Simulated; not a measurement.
# Si2Mn2Tm2, r2SCAN: a self-consistent calculation at fixed positions

Program: an electronic-structure code (development build), plane waves with its own PAW datasets. The cell is a known structure type with other elements put in, at an estimated volume. It was generated, and needn't be a real material.

## Input

Lengths are in Å, energies in eV and positions fractional. Keys for the starting density, mixing and convergence are left out.

```yaml
crystal:
  lattice:
    - [4.14413121, 0.0, 0.0]
    - [-2.07206611, 3.58892335, 0.0]
    - [0.0, 0.0, 7.76214784]
  atoms:
    - { symbol: Si, position: [0.3333, 0.6667, 0.75] }
    - { symbol: Si, position: [0.6666, 0.3333, 0.25] }
    - { symbol: Mn, position: [0.3333, 0.6667, 0.25], spin: 4.5 }
    - { symbol: Mn, position: [0.6666, 0.3333, 0.75], spin: -4.5 }
    - { symbol: Tm, position: [0.0, 0.0, 0.0], spin: 2.0 }
    - { symbol: Tm, position: [0.0, 0.0, 0.5], spin: -2.0 }
kpoints:
  mp_grid: { grid: [5, 5, 3], shift: [0.0, 0.0, 0.5] }
magnetization:
  spin_polarized: true
scf:
  occupations: { method: fermi_dirac }
hamiltonian:
  pseudopotentials: { kind: paw }
  xc: r2scan
basis:
  ecutwfc: 500
```

## Result

- Free energy: -34934.4565 eV per cell, -5822.4094 eV per atom (its zero depends on the PAW datasets)
- Energy extrapolated to zero smearing: -34934.3347 eV per cell
- Valence electrons: 84
- k-points at the start of the run: 38
- Spin: collinear
- Total spin moment of the cell: about 0.0 μB

Electrons near each atom are the smooth valence density's integral over a sphere (radii in Å: Si 1.40, Mn 1.40, Tm 1.40). The spheres may overlap, only waves up to 11 Å⁻¹ are summed, and the values aren't ionic charges. The spin moments are the program's own, from other spheres that don't overlap.

| Atom | Electrons | Spin moment, μB |
|---|---|---|
| Si 1 | 3.64 | 0.07 |
| Si 2 | 3.64 | -0.07 |
| Mn 3 | 14.53 | 3.53 |
| Mn 4 | 14.53 | -3.53 |
| Tm 5 | 20.79 | 1.63 |
| Tm 6 | 20.79 | -1.63 |

Long-wave Fourier components of the smooth valence density, as the integral over the cell of the density times exp(-iG·r), in electrons:

| h k l | d, Å | Re | Im |
|---|---|---|---|
| 0 0 2 | 3.881 | 8.00 | -0.01 |
| 0 1 0 | 3.589 | 21.3 | 0.00 |
| 1 -1 0 | 3.589 | 21.3 | -0.01 |
| 1 0 0 | 3.589 | 21.3 | -0.01 |
| 0 1 1 | 3.258 | 16.4 | 0.00 |
| 0 1 -1 | 3.258 | -16.4 | 0.00 |
| 1 -1 1 | 3.258 | 16.4 | 0.01 |
| 1 -1 -1 | 3.258 | -16.4 | -0.01 |
| 1 0 1 | 3.258 | -16.4 | -0.01 |
| 1 0 -1 | 3.258 | 16.4 | 0.01 |
| 0 1 2 | 2.635 | 39.1 | 0.00 |
| 0 1 -2 | 2.635 | 39.1 | 0.00 |
| 1 -1 2 | 2.635 | 39.1 | 0.00 |
| 1 -1 -2 | 2.635 | 39.0 | 0.01 |

This state isn't known to be the ground state. An open f shell has many self-consistent states, and a run often ends in a higher one.
